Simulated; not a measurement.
# Te2Cd3DyCl4O6, r2SCAN: a self-consistent calculation at fixed positions

Program: an electronic-structure code (development build), plane waves with its own PAW datasets. The cell is a crystal's, with a point defect. It was generated, and needn't be a real material.

## Input

Lengths are in Å, energies in eV and positions fractional. Keys for the starting density, mixing and convergence are left out.

```yaml
crystal:
  lattice:
    - [6.34272, -0.002179, -0.079142]
    - [0.823604, 6.318721, -0.123993]
    - [2.795457, 2.442141, 6.796291]
  atoms:
    - { symbol: Te, position: [0.21071, 0.220108, 0.764115] }
    - { symbol: Te, position: [0.806273, 0.740638, 0.25191] }
    - { symbol: Cd, position: [0.72562, 0.557994, 0.730094] }
    - { symbol: Cd, position: [0.269964, 0.440217, 0.276347] }
    - { symbol: Cd, position: [0.289073, 0.81045, 0.521828] }
    - { symbol: Dy, position: [0.736839, 0.161834, 0.481797] }
    - { symbol: Cl, position: [0.125415, 0.096645, 0.2549] }
    - { symbol: Cl, position: [0.870689, 0.932337, 0.740043] }
    - { symbol: Cl, position: [0.665767, 0.313038, 0.101042] }
    - { symbol: Cl, position: [0.297961, 0.703881, 0.910347] }
    - { symbol: O, position: [0.482479, 0.312251, 0.715755] }
    - { symbol: O, position: [0.472408, 0.65822, 0.279637] }
    - { symbol: O, position: [0.340869, 0.188656, 0.502735] }
    - { symbol: O, position: [0.672838, 0.849897, 0.448663] }
    - { symbol: O, position: [0.086414, 0.494524, 0.655854] }
    - { symbol: O, position: [0.901366, 0.507577, 0.341385] }
kpoints:
  mp_grid: { grid: [3, 3, 3], shift: [0.5, 0.0, 0.0] }
magnetization:
  spin_polarized: false
scf:
  occupations: { method: fermi_dirac }
  lower_state_search: standard
hamiltonian:
  pseudopotentials: { kind: paw }
  xc: r2scan
basis:
  ecutwfc: 500
```

## Result

- Free energy: -57156.7313 eV per cell, -3572.2957 eV per atom (its zero depends on the PAW datasets)
- Energy extrapolated to zero smearing: -57156.5246 eV per cell
- Valence electrons: 176
- k-points at the start of the run: 14
- Spin: not polarised

Electrons near each atom are the smooth valence density's integral over a sphere (radii in Å: Te 1.40, Cd 1.40, Dy 1.40, Cl 1.28, O 0.95). The spheres may overlap, only waves up to 11 Å⁻¹ are summed, and the values aren't ionic charges.

| Atom | Electrons |
|---|---|
| Te 1 | 14.90 |
| Te 2 | 15.81 |
| Cd 3 | 18.60 |
| Cd 4 | 18.97 |
| Cd 5 | 18.62 |
| Dy 6 | 18.14 |
| Cl 7 | 6.35 |
| Cl 8 | 6.37 |
| Cl 9 | 6.28 |
| Cl 10 | 6.24 |
| O 11 | 5.86 |
| O 12 | 5.67 |
| O 13 | 5.78 |
| O 14 | 5.91 |
| O 15 | 5.79 |
| O 16 | 6.21 |

Long-wave Fourier components of the smooth valence density, as its integral over the cell times exp(-iG·r), in electrons:

| h k l | d, Å | Re | Im |
|---|---|---|---|
| 0 0 1 | 6.873 | -49.9 | -1.75 |
| 0 1 0 | 5.988 | -20.4 | -0.04 |
| 1 0 0 | 5.942 | -6.84 | -1.94 |
| 1 0 1 | 5.470 | 3.92 | -1.63 |
| 0 1 1 | 5.462 | -2.68 | 2.51 |
| 1 1 1 | 4.705 | 17.0 | -1.18 |
| 1 1 0 | 4.240 | -5.29 | 1.20 |
| 1 -1 0 | 4.196 | 12.0 | 1.15 |
| 0 1 -1 | 3.935 | -18.7 | -4.39 |
| 1 0 -1 | 3.906 | 6.23 | -0.18 |
| 1 1 2 | 3.602 | 37.1 | -2.55 |
| 1 -1 1 | 3.593 | 40.6 | -6.26 |
| 1 -1 -1 | 3.569 | -2.68 | -5.04 |
| 1 0 2 | 3.517 | -9.43 | 0.12 |

This state isn't known to be the ground state.
